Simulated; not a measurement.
# ZnCa2N2, r2SCAN: a self-consistent calculation at fixed positions

Program: an electronic-structure code (development build), plane waves with its own PAW datasets. The cell is strained, with displaced atoms. It was generated, and needn't be a real material.

## Input

Lengths are in Å, energies in eV and positions fractional. Keys for the starting density, mixing and convergence are left out.

```yaml
crystal:
  lattice:
    - [-0.007638, 3.576368, -0.011016]
    - [3.578293, -0.007638, 0.031245]
    - [1.730143, 1.803822, -6.463246]
  atoms:
    - { symbol: Zn, position: [0.981296, 0.985118, 0.997113] }
    - { symbol: Ca, position: [0.32899, 0.328194, 0.332623] }
    - { symbol: Ca, position: [0.679234, 0.663781, 0.669969] }
    - { symbol: "N", position: [0.119177, 0.130338, 0.716612] }
    - { symbol: "N", position: [0.842298, 0.848663, 0.291772] }
kpoints:
  mp_grid: { grid: [5, 5, 3], shift: [0.0, 0.5, 0.5] }
magnetization:
  spin_polarized: false
scf:
  occupations: { method: fermi_dirac }
  lower_state_search: "off"
hamiltonian:
  pseudopotentials: { kind: paw }
  xc: r2scan
basis:
  ecutwfc: 500
```

## Result

- Free energy: -7742.8468 eV per cell, -1548.5694 eV per atom (its zero depends on the PAW datasets)
- Energy extrapolated to zero smearing: -7742.8464 eV per cell
- Valence electrons: 42
- k-points at the start of the run: 38
- Spin: not polarised

Electrons near each atom are the smooth valence density's integral over a sphere (radii in Å: Zn 1.40, Ca 1.40, N 1.02). The spheres may overlap, only waves up to 11 Å⁻¹ are summed, and the values aren't ionic charges.

| Atom | Electrons |
|---|---|
| Zn 1 | 11.89 |
| Ca 2 | 8.54 |
| Ca 3 | 8.56 |
| N 4 | 4.85 |
| N 5 | 4.79 |

Long-wave Fourier components of the smooth valence density, as the integral over the cell of the density times exp(-iG·r), in electrons:

| h k l | d, Å | Re | Im |
|---|---|---|---|
| 0 0 1 | 6.473 | 0.27 | 0.32 |
| 0 1 0 | 3.464 | 7.82 | 1.02 |
| 1 0 1 | 3.453 | 6.66 | 1.90 |
| 1 0 0 | 3.442 | 8.35 | 1.82 |
| 0 1 1 | 3.433 | 7.27 | 1.08 |
| 0 0 2 | 3.236 | -4.51 | 0.79 |
| 0 1 -1 | 2.778 | 12.7 | 0.41 |
| 1 0 2 | 2.762 | 12.4 | 0.38 |
| 1 0 -1 | 2.745 | 12.7 | -0.25 |
| 0 1 2 | 2.731 | 12.4 | 1.05 |
| 1 -1 0 | 2.535 | 23.0 | 0.02 |
| 1 1 1 | 2.524 | 22.6 | 2.59 |
| 1 -1 1 | 2.373 | 1.80 | 0.52 |
| 1 1 0 | 2.358 | 1.12 | 1.30 |

This state isn't known to be the ground state.
